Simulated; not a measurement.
# Na3, a composed functional: a self-consistent calculation at fixed positions

Program: an electronic-structure code (development build), plane waves with its own PAW datasets. The cell is a crystal's, with a point defect. It was generated, and needn't be a real material.

## Input

Lengths are in Å, energies in eV and positions fractional. Keys for the starting density, mixing and convergence are left out.

```yaml
crystal:
  lattice:
    - [-4.29169, -0.037548, 4.230401]
    - [4.308053, -0.018888, 4.246764]
    - [0.00933, 4.335192, -0.028218]
  atoms:
    - { symbol: Na, position: [0.99952, 0.986267, 0.067924] }
    - { symbol: Na, position: [0.543502, 0.019144, 0.391039] }
    - { symbol: Na, position: [0.467252, 0.506177, 0.006588] }
kpoints:
  mp_grid: { grid: [3, 3, 4], shift: [0.0, 0.5, 0.0] }
magnetization:
  spin_polarized: false
scf:
  occupations: { method: methfessel_paxton, width: 0.143 }
  lower_state_search: "off"
hamiltonian:
  pseudopotentials: { kind: paw }
  xc: { exchange: r2scan, correlation: pbe }
basis:
  ecutwfc: 500
```

## Result

- Free energy: -4465.1780 eV per cell, -1488.3927 eV per atom (its zero depends on the PAW datasets)
- Energy extrapolated to zero smearing: -4465.1769 eV per cell
- Valence electrons: 27
- k-points at the start of the run: 19
- Spin: not polarised

Electrons near each atom are the smooth valence density's integral over a sphere (radii in Å: Na 1.40). The spheres may overlap, only waves up to 11 Å⁻¹ are summed, and the values aren't ionic charges.

| Atom | Electrons |
|---|---|
| Na 1 | 8.16 |
| Na 2 | 8.19 |
| Na 3 | 8.16 |

Long-wave Fourier components of the smooth valence density, as its integral over the cell times exp(-iG·r), in electrons:

| h k l | d, Å | Re | Im |
|---|---|---|---|
| 0 1 0 | 6.049 | 7.98 | 0.04 |
| 1 0 0 | 6.025 | -7.63 | 0.57 |
| 0 0 1 | 4.335 | 8.52 | -8.10 |
| 1 -1 0 | 4.300 | 7.20 | 2.31 |
| 1 1 0 | 4.238 | 7.73 | 4.71 |
| 1 0 -1 | 3.540 | 3.52 | -4.52 |
| 0 1 -1 | 3.534 | -5.67 | 8.44 |
| 0 1 1 | 3.513 | -6.19 | -5.51 |
| 1 0 1 | 3.498 | 5.78 | -1.19 |
| 1 -1 -1 | 3.059 | 17.1 | -0.81 |
| 1 1 -1 | 3.051 | 15.5 | -1.19 |
| 1 -1 1 | 3.046 | 18.1 | 1.46 |
| 0 2 0 | 3.024 | 19.7 | -0.95 |
| 2 0 0 | 3.013 | 18.4 | -0.75 |

This state isn't known to be the ground state.
